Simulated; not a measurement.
# La2Co2IC, r2SCANh: a self-consistent calculation at fixed positions

Program: an electronic-structure code (development build), plane waves with its own PAW datasets. The cell is a crystal's, with a point defect. It was generated, and needn't be a real material.

## Input

Lengths are in Å, energies in eV and positions fractional. Keys for the starting density, mixing and convergence are left out.

```yaml
crystal:
  lattice:
    - [-2.253427, 3.291065, 4.840949]
    - [4.505787, -0.00486, 0.002778]
    - [2.246324, 3.293171, -4.845635]
  atoms:
    - { symbol: La, position: [0.154242, 0.698833, 0.810134] }
    - { symbol: La, position: [0.806445, 0.306583, 0.180778] }
    - { symbol: Co, position: [0.282191, 0.999904, 0.278057] }
    - { symbol: Co, position: [0.74192, 0.982885, 0.718754] }
    - { symbol: I, position: [0.504113, 0.500019, 0.513191] }
    - { symbol: C, position: [0.01646, 0.998411, 0.016068] }
kpoints:
  mp_grid: { grid: [2, 3, 2], shift: [0, 0, 0] }
magnetization:
  spin_polarized: false
scf:
  occupations: { method: fermi_dirac, width: 0.0166 }
hamiltonian:
  pseudopotentials: { kind: paw }
  xc: r2scanh
basis:
  ecutwfc: 500
```

## Result

The hybrid ran on the mesh above. Its free energy and density were then corrected to a 4×5×4 mesh, by adding the change that an r2SCAN run showed between the two meshes.

- Free energy: -30569.0395 eV per cell, -5094.8399 eV per atom (its zero depends on the PAW datasets)
- Valence electrons: 77
- k-points at the start of the run: 8
- Spin: not polarised

Electrons near each atom are the smooth valence density's integral over a sphere (radii in Å: La 1.40, Co 1.39, I 1.40, C 1.06). The spheres may overlap, only waves up to 11 Å⁻¹ are summed, and the values aren't ionic charges.

| Atom | Electrons |
|---|---|
| La 1 | 8.12 |
| La 2 | 8.08 |
| Co 3 | 17.02 |
| Co 4 | 16.84 |
| I 5 | 15.13 |
| C 6 | 3.82 |

Long-wave Fourier components of the smooth valence density, as its integral over the cell times exp(-iG·r), in electrons:

| h k l | d, Å | Re | Im |
|---|---|---|---|
| 0 0 1 | 5.449 | -10.2 | 0.96 |
| 1 0 0 | 5.442 | -7.46 | 1.18 |
| 1 0 -1 | 4.845 | 37.9 | -2.70 |
| 0 1 0 | 4.088 | 15.4 | 1.66 |
| 1 -1 -1 | 4.084 | 12.8 | -5.50 |
| 1 -1 0 | 3.722 | 2.18 | -1.86 |
| 0 1 1 | 3.715 | -2.68 | -1.78 |
| 1 0 1 | 3.292 | -3.05 | 1.34 |
| 0 1 -1 | 2.954 | 14.6 | 0.72 |
| 2 -1 -1 | 2.949 | 15.9 | 1.01 |
| 1 1 0 | 2.948 | 13.1 | 0.21 |
| 1 -1 -2 | 2.948 | 9.30 | 3.10 |
| 1 0 -2 | 2.901 | -20.5 | -1.02 |
| 2 0 -1 | 2.898 | -16.2 | -1.88 |

This state isn't known to be the ground state.
